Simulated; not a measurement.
# TbS2Rb, PBE0: a self-consistent calculation at fixed positions

Program: an electronic-structure code (development build), plane waves with its own PAW datasets. The cell is a known structure type with other elements put in, at an estimated volume. It was generated, and needn't be a real material.

## Input

Lengths are in Å, energies in eV and positions fractional. Keys for the starting density, mixing and convergence are left out.

```yaml
crystal:
  lattice:
    - [2.041012, 3.535133, 0.0]
    - [-2.041012, 3.535133, 0.0]
    - [0.0, -2.356755, 7.514421]
  atoms:
    - { symbol: Tb, position: [0.5, 0.5, 0.5], spin: 6.0 }
    - { symbol: S, position: [0.2321, 0.2321, 0.6963] }
    - { symbol: S, position: [0.7679, 0.7679, 0.3037] }
    - { symbol: Rb, position: [0.0, 0.0, 0.0] }
kpoints:
  mp_grid: { grid: [5, 5, 3], shift: [0, 0, 0] }
magnetization:
  spin_polarized: true
scf:
  occupations: { method: fermi_dirac }
hamiltonian:
  pseudopotentials: { kind: paw }
  xc: pbe0
basis:
  ecutwfc: 420
```

## Result

- Free energy: -15027.0463 eV per cell, -3756.7616 eV per atom (its zero depends on the PAW datasets)
- Energy extrapolated to zero smearing: -15027.0463 eV per cell
- Valence electrons: 40
- k-points at the start of the run: 24
- Spin: collinear
- Total spin moment of the cell: about 6.0 μB

Electrons near each atom are the smooth valence density's integral over a sphere (radii in Å: Tb 1.40, S 1.32, Rb 1.40). The spheres may overlap, only waves up to 11 Å⁻¹ are summed, and the values aren't ionic charges. The spin moments are the program's own, from other spheres that don't overlap.

| Atom | Electrons | Spin moment, μB |
|---|---|---|
| Tb 1 | 16.59 | 5.99 |
| S 2 | 5.42 | -0.02 |
| S 3 | 5.42 | -0.02 |
| Rb 4 | 7.49 | 0.00 |

Long-wave Fourier components of the smooth valence density, as its integral over the cell times exp(-iG·r), in electrons:

| h k l | d, Å | Re | Im |
|---|---|---|---|
| 0 0 1 | 7.514 | -13.0 | 0.00 |
| 0 0 2 | 3.757 | 12.8 | 0.00 |
| 1 0 0 | 3.493 | -6.92 | 0.00 |
| 0 1 0 | 3.493 | -6.92 | 0.00 |
| 1 1 -1 | 3.493 | -6.92 | 0.00 |
| 1 0 -1 | 3.373 | 10.9 | 0.00 |
| 0 1 -1 | 3.373 | 10.9 | 0.00 |
| 1 1 0 | 3.373 | 10.9 | 0.00 |
| 1 0 1 | 2.995 | 20.5 | 0.00 |
| 0 1 1 | 2.995 | 20.5 | 0.00 |
| 1 1 -2 | 2.995 | 20.5 | 0.00 |
| 1 0 -2 | 2.782 | -4.55 | 0.00 |
| 0 1 -2 | 2.782 | -4.55 | 0.00 |
| 1 1 1 | 2.782 | -4.55 | 0.00 |

This state isn't known to be the ground state. A hybrid can settle in a wrong state on a partly filled d or f shell, so these values are doubtful.
